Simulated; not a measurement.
# Sr2CoO6W, PBE: a self-consistent calculation at fixed positions

Program: an electronic-structure code (development build), plane waves with its own PAW datasets. The cell is a known structure type with other elements put in, at an estimated volume. It was generated, and needn't be a real material.

## Input

Lengths are in Å, energies in eV and positions fractional. Keys for the starting density, mixing and convergence are left out.

```yaml
crystal:
  lattice:
    - [0.0, 3.971053, 3.971053]
    - [3.971053, 0.0, 3.971053]
    - [3.971053, 3.971053, 0.0]
  atoms:
    - { symbol: Sr, position: [0.25, 0.25, 0.25] }
    - { symbol: Sr, position: [0.75, 0.75, 0.75] }
    - { symbol: Co, position: [0.0, 0.0, 0.0] }
    - { symbol: O, position: [0.738, 0.262, 0.262] }
    - { symbol: O, position: [0.262, 0.738, 0.262] }
    - { symbol: O, position: [0.262, 0.738, 0.738] }
    - { symbol: O, position: [0.738, 0.262, 0.738] }
    - { symbol: O, position: [0.262, 0.262, 0.738] }
    - { symbol: O, position: [0.738, 0.738, 0.262] }
    - { symbol: W, position: [0.5, 0.5, 0.5] }
kpoints:
  mp_grid: { grid: [4, 4, 4], shift: [0.0, 0.0, 0.0] }
magnetization:
  spin_polarized: false
scf:
  occupations: { method: fermi_dirac }
  lower_state_search: "off"
hamiltonian:
  pseudopotentials: { kind: paw }
  xc: pbe
basis:
  ecutwfc: 420
```

## Result

- Free energy: -26011.4641 eV per cell, -2601.1464 eV per atom (its zero depends on the PAW datasets)
- Energy extrapolated to zero smearing: -26011.3958 eV per cell
- Valence electrons: 87
- k-points at the start of the run: 8
- Spin: not polarised

Electrons near each atom are the smooth valence density's integral over a sphere (radii in Å: Sr 1.40, Co 1.39, O 0.95, W 1.40). The spheres may overlap, only waves up to 11 Å⁻¹ are summed, and the values aren't ionic charges.

| Atom | Electrons |
|---|---|
| Sr 1 | 8.00 |
| Sr 2 | 8.00 |
| Co 3 | 16.65 |
| O 4 | 5.76 |
| O 5 | 5.76 |
| O 6 | 5.76 |
| O 7 | 5.76 |
| O 8 | 5.76 |
| O 9 | 5.76 |
| W 10 | 13.89 |

Long-wave Fourier components of the smooth valence density, as its integral over the cell times exp(-iG·r), in electrons:

| h k l | d, Å | Re | Im |
|---|---|---|---|
| 0 1 0 | 4.585 | 2.12 | 0.00 |
| 1 0 0 | 4.585 | 2.12 | 0.00 |
| 0 0 1 | 4.585 | 2.12 | 0.00 |
| 1 1 1 | 4.585 | 2.12 | 0.00 |
| 1 1 0 | 3.971 | 21.4 | 0.00 |
| 0 1 1 | 3.971 | 21.4 | 0.00 |
| 1 0 1 | 3.971 | 21.4 | 0.00 |
| 1 -1 0 | 2.808 | 18.8 | 0.00 |
| 0 1 -1 | 2.808 | 18.8 | 0.00 |
| 1 0 -1 | 2.808 | 18.8 | 0.00 |
| 1 2 1 | 2.808 | 18.8 | 0.00 |
| 2 1 1 | 2.808 | 18.8 | 0.00 |
| 1 1 2 | 2.808 | 18.8 | 0.00 |
| 0 2 1 | 2.395 | 6.23 | 0.00 |

This state isn't known to be the ground state.
